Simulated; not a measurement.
# Hf2Si2Se2, r2SCAN: a self-consistent calculation at fixed positions

Program: an electronic-structure code (development build), plane waves with its own PAW datasets. The cell matches entry 1538433 of the Crystallography Open Database, at 1.002 times its volume per atom.

## Input

Lengths are in Å, energies in eV and positions fractional. Keys for the starting density, mixing and convergence are left out.

```yaml
crystal:
  lattice:
    - [3.631997, 0.0, 0.0]
    - [0.0, 3.631997, 0.0]
    - [0.0, 0.0, 8.324578]
  atoms:
    - { symbol: Hf, position: [0.0, 0.5, 0.259] }
    - { symbol: Hf, position: [0.5, 0.0, 0.741] }
    - { symbol: Si, position: [0.0, 0.0, 0.0] }
    - { symbol: Si, position: [0.5, 0.5, 0.0] }
    - { symbol: Se, position: [0.0, 0.5, 0.615] }
    - { symbol: Se, position: [0.5, 0.0, 0.385] }
kpoints:
  mp_grid: { grid: [5, 5, 2], shift: [0.5, 0.5, 0.5] }
magnetization:
  spin_polarized: false
scf:
  occupations: { method: fermi_dirac }
  lower_state_search: "off"
hamiltonian:
  pseudopotentials: { kind: paw }
  xc: r2scan
total_charge: -1
basis:
  ecutwfc: 500
```

## Result

- Free energy: -43691.0949 eV per cell, -7281.8491 eV per atom (its zero depends on the PAW datasets)
- Energy extrapolated to zero smearing: -43691.0844 eV per cell
- Valence electrons: 93
- k-points at the start of the run: 6
- Spin: not polarised

Electrons near each atom are the smooth valence density's integral over a sphere (radii in Å: Hf 1.40, Si 1.40, Se 1.40). The spheres may overlap, only waves up to 11 Å⁻¹ are summed, and the values aren't ionic charges.

| Atom | Electrons |
|---|---|
| Hf 1 | 24.10 |
| Hf 2 | 24.10 |
| Si 3 | 3.65 |
| Si 4 | 3.65 |
| Se 5 | 15.38 |
| Se 6 | 15.38 |

Long-wave Fourier components of the smooth valence density, as its integral over the cell times exp(-iG·r), in electrons:

| h k l | d, Å | Re | Im |
|---|---|---|---|
| 0 0 1 | 8.325 | -18.5 | 0.00 |
| 0 0 2 | 4.162 | -33.6 | 0.00 |
| 0 1 1 | 3.329 | 0.00 | 21.7 |
| 0 1 -1 | 3.329 | 0.00 | -21.7 |
| 1 0 1 | 3.329 | 0.00 | -21.7 |
| 1 0 -1 | 3.329 | 0.00 | 21.7 |
| 0 0 3 | 2.775 | 18.6 | 0.00 |
| 0 1 2 | 2.737 | 0.00 | 16.8 |
| 0 1 -2 | 2.737 | 0.00 | -16.8 |
| 1 0 2 | 2.737 | 0.00 | -16.8 |
| 1 0 -2 | 2.737 | 0.00 | 16.8 |
| 1 1 0 | 2.568 | -49.3 | 0.00 |
| 1 -1 0 | 2.568 | -49.3 | 0.00 |
| 1 1 1 | 2.454 | 16.8 | 0.00 |

This state isn't known to be the ground state.
